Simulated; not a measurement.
# Lu2Cl2O4H4, a composed functional: a self-consistent calculation at fixed positions

Program: an electronic-structure code (development build), plane waves with its own PAW datasets. The cell is a crystal's, with a point defect. It was generated, and needn't be a real material.

## Input

Lengths are in Å, energies in eV and positions fractional. Keys for the starting density, mixing and convergence are left out.

```yaml
crystal:
  lattice:
    - [6.368055, -0.092024, -0.003532]
    - [-0.052282, 3.531087, -0.041975]
    - [-1.740185, -0.050541, 6.224545]
  atoms:
    - { symbol: Lu, position: [0.280522, 0.227396, 0.103661] }
    - { symbol: Lu, position: [0.715069, 0.7465, 0.883472] }
    - { symbol: Cl, position: [0.233023, 0.753186, 0.423214] }
    - { symbol: O, position: [0.773899, 0.246688, 0.572521] }
    - { symbol: O, position: [0.101749, 0.75067, 0.891527] }
    - { symbol: O, position: [0.902284, 0.250636, 0.093315] }
    - { symbol: H, position: [0.127858, 0.756716, 0.773182] }
    - { symbol: H, position: [0.875834, 0.244403, 0.240576] }
    - { symbol: O, position: [0.531845, 0.747504, 0.154094] }
    - { symbol: Cl, position: [0.452517, 0.259425, 0.842914] }
    - { symbol: H, position: [0.641117, 0.733913, 0.294243] }
    - { symbol: H, position: [0.367361, 0.247533, 0.708832] }
kpoints:
  mp_grid: { grid: [3, 5, 3], shift: [0.0, 0.0, 0.5] }
magnetization:
  spin_polarized: false
scf:
  occupations: { method: fermi_dirac }
  lower_state_search: "off"
hamiltonian:
  pseudopotentials: { kind: paw }
  xc:
    exchange: { pbe: { weight: 1.0, kappa: 1.189, mu: 0.2664 } }
    correlation: { pbe: { weight: 1.0, beta: 0.0844 } }
total_charge: -1
basis:
  ecutwfc: 420
```

## Result

- Free energy: -34113.4917 eV per cell, -2842.7910 eV per atom (its zero depends on the PAW datasets)
- Energy extrapolated to zero smearing: -34113.4544 eV per cell
- Valence electrons: 93
- k-points at the start of the run: 23
- Spin: not polarised

Electrons near each atom are the smooth valence density's integral over a sphere (radii in Å: Lu 1.40, Cl 1.28, O 0.95, H 0.66). The spheres may overlap, only waves up to 11 Å⁻¹ are summed, and the values aren't ionic charges.

| Atom | Electrons |
|---|---|
| Lu 1 | 23.19 |
| Lu 2 | 23.16 |
| Cl 3 | 6.34 |
| O 4 | 5.46 |
| O 5 | 6.06 |
| O 6 | 5.88 |
| H 7 | 1.53 |
| H 8 | 0.95 |
| O 9 | 5.92 |
| Cl 10 | 7.28 |
| H 11 | 1.00 |
| H 12 | 1.52 |

Long-wave Fourier components of the smooth valence density, as its integral over the cell times exp(-iG·r), in electrons:

| h k l | d, Å | Re | Im |
|---|---|---|---|
| 0 0 1 | 6.222 | 39.1 | 1.97 |
| 1 0 0 | 6.129 | -9.52 | -0.93 |
| 1 0 -1 | 5.111 | 17.1 | -1.34 |
| 1 0 1 | 3.874 | -27.0 | -1.66 |
| 0 1 0 | 3.529 | 2.11 | 0.16 |
| 1 0 -2 | 3.137 | 24.7 | -1.73 |
| 0 0 2 | 3.111 | 9.27 | -0.58 |
| 1 -1 0 | 3.105 | 22.4 | -0.96 |
| 0 1 -1 | 3.102 | 18.4 | 2.35 |
| 2 0 -1 | 3.101 | -21.0 | 1.31 |
| 2 0 0 | 3.065 | -29.9 | -0.03 |
| 0 1 1 | 3.039 | -15.6 | -1.16 |
| 1 1 0 | 3.014 | -22.2 | -4.69 |
| 1 -1 -1 | 2.917 | 23.0 | -2.33 |

This state isn't known to be the ground state.
